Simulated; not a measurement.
# Eu4O4Cd2Se4, PBE +U: a self-consistent calculation at fixed positions

Program: an electronic-structure code (development build), plane waves with its own PAW datasets. The cell is a slab in vacuum. It was generated, and needn't be a real material.

## Input

Lengths are in Å, energies in eV and positions fractional. Keys for the starting density, mixing and convergence are left out.

```yaml
crystal:
  lattice:
    - [4.068375, 0.0, 0.0]
    - [0.911287, -18.504739, 0.0]
    - [0.0, 0.0, 19.64095566]
  atoms:
    - { symbol: Eu, position: [0.564048, 0.181343, 0.44892113], spin: 7.0 }
    - { symbol: Eu, position: [0.497941, 0.686658, 0.44620955], spin: 7.0 }
    - { symbol: Eu, position: [0.067299, 0.325683, 0.54219662], spin: -7.0 }
    - { symbol: Eu, position: [0.107947, 0.83638, 0.55331483], spin: -7.0 }
    - { symbol: O, position: [0.025067, 0.265646, 0.43815821] }
    - { symbol: O, position: [0.599494, 0.75551, 0.56723084] }
    - { symbol: O, position: [0.605731, 0.260873, 0.54666001] }
    - { symbol: O, position: [0.044905, 0.761807, 0.43276917] }
    - { symbol: Cd, position: [0.943104, 0.008665, 0.44908219] }
    - { symbol: Cd, position: [0.566208, 0.497498, 0.54528149] }
    - { symbol: Se, position: [0.040991, 0.599741, 0.54990689] }
    - { symbol: Se, position: [0.014859, 0.106598, 0.55301355] }
    - { symbol: Se, position: [0.47189, 0.910809, 0.44824371] }
    - { symbol: Se, position: [0.576482, 0.405575, 0.4518942] }
kpoints:
  mp_grid: { grid: [5, 1, 1], shift: [0.0, 0.0, 0.0] }
magnetization:
  spin_polarized: true
scf:
  occupations: { method: fermi_dirac }
hamiltonian:
  pseudopotentials: { kind: paw }
  xc: pbe
  hubbard:
    sites: [{ species: Eu, l: f, u_eff: 7.1 }]
    projectors: all-electron-ortho-atomic
efield:
  axis: 3
  dipole_correction: true
basis:
  ecutwfc: 420
```

## Result

- Free energy: -75723.3397 eV per cell, -5408.8100 eV per atom (its zero depends on the PAW datasets)
- Energy extrapolated to zero smearing: -75723.1241 eV per cell
- Valence electrons: 196
- k-points at the start of the run: 3
- Spin: collinear
- Total spin moment of the cell: about 0.1 μB

Electrons near each atom are the smooth valence density's integral over a sphere (radii in Å: Eu 1.40, O 0.95, Cd 1.40, Se 1.40). The spheres may overlap, only waves up to 11 Å⁻¹ are summed, and the values aren't ionic charges. The spin moments are the program's own, from other spheres that don't overlap.

| Atom | Electrons | Spin moment, μB |
|---|---|---|
| Eu 1 | 14.82 | 6.66 |
| Eu 2 | 14.82 | 6.56 |
| Eu 3 | 14.68 | -6.06 |
| Eu 4 | 14.80 | -6.69 |
| O 5 | 5.48 | -0.18 |
| O 6 | 5.42 | 0.43 |
| O 7 | 5.55 | -0.07 |
| O 8 | 5.46 | -0.36 |
| Cd 9 | 18.64 | 0.00 |
| Cd 10 | 18.69 | 0.00 |
| Se 11 | 14.82 | -0.02 |
| Se 12 | 14.76 | -0.26 |
| Se 13 | 14.90 | 0.00 |
| Se 14 | 14.87 | 0.02 |

Long-wave Fourier components of the smooth valence density, as its integral over the cell times exp(-iG·r), in electrons:

| h k l | d, Å | Re | Im |
|---|---|---|---|
| 0 0 1 | 19.641 | -184 | -1.86 |
| 0 1 0 | 18.505 | 0.98 | -2.60 |
| 0 1 1 | 13.469 | -1.31 | -7.87 |
| 0 1 -1 | 13.469 | 0.48 | 14.3 |
| 0 0 2 | 9.820 | 149 | 3.11 |
| 0 2 0 | 9.252 | -2.65 | 3.79 |
| 0 1 2 | 8.675 | 0.37 | 15.8 |
| 0 1 -2 | 8.675 | -2.61 | -25.3 |
| 0 2 1 | 8.370 | 4.66 | -3.08 |
| 0 2 -1 | 8.370 | -1.29 | -4.45 |
| 0 2 2 | 6.734 | -4.59 | 2.56 |
| 0 2 -2 | 6.734 | 6.34 | 4.81 |
| 0 0 3 | 6.547 | -100 | -3.29 |
| 0 1 3 | 6.172 | 1.61 | -20.6 |

This state isn't known to be the ground state.
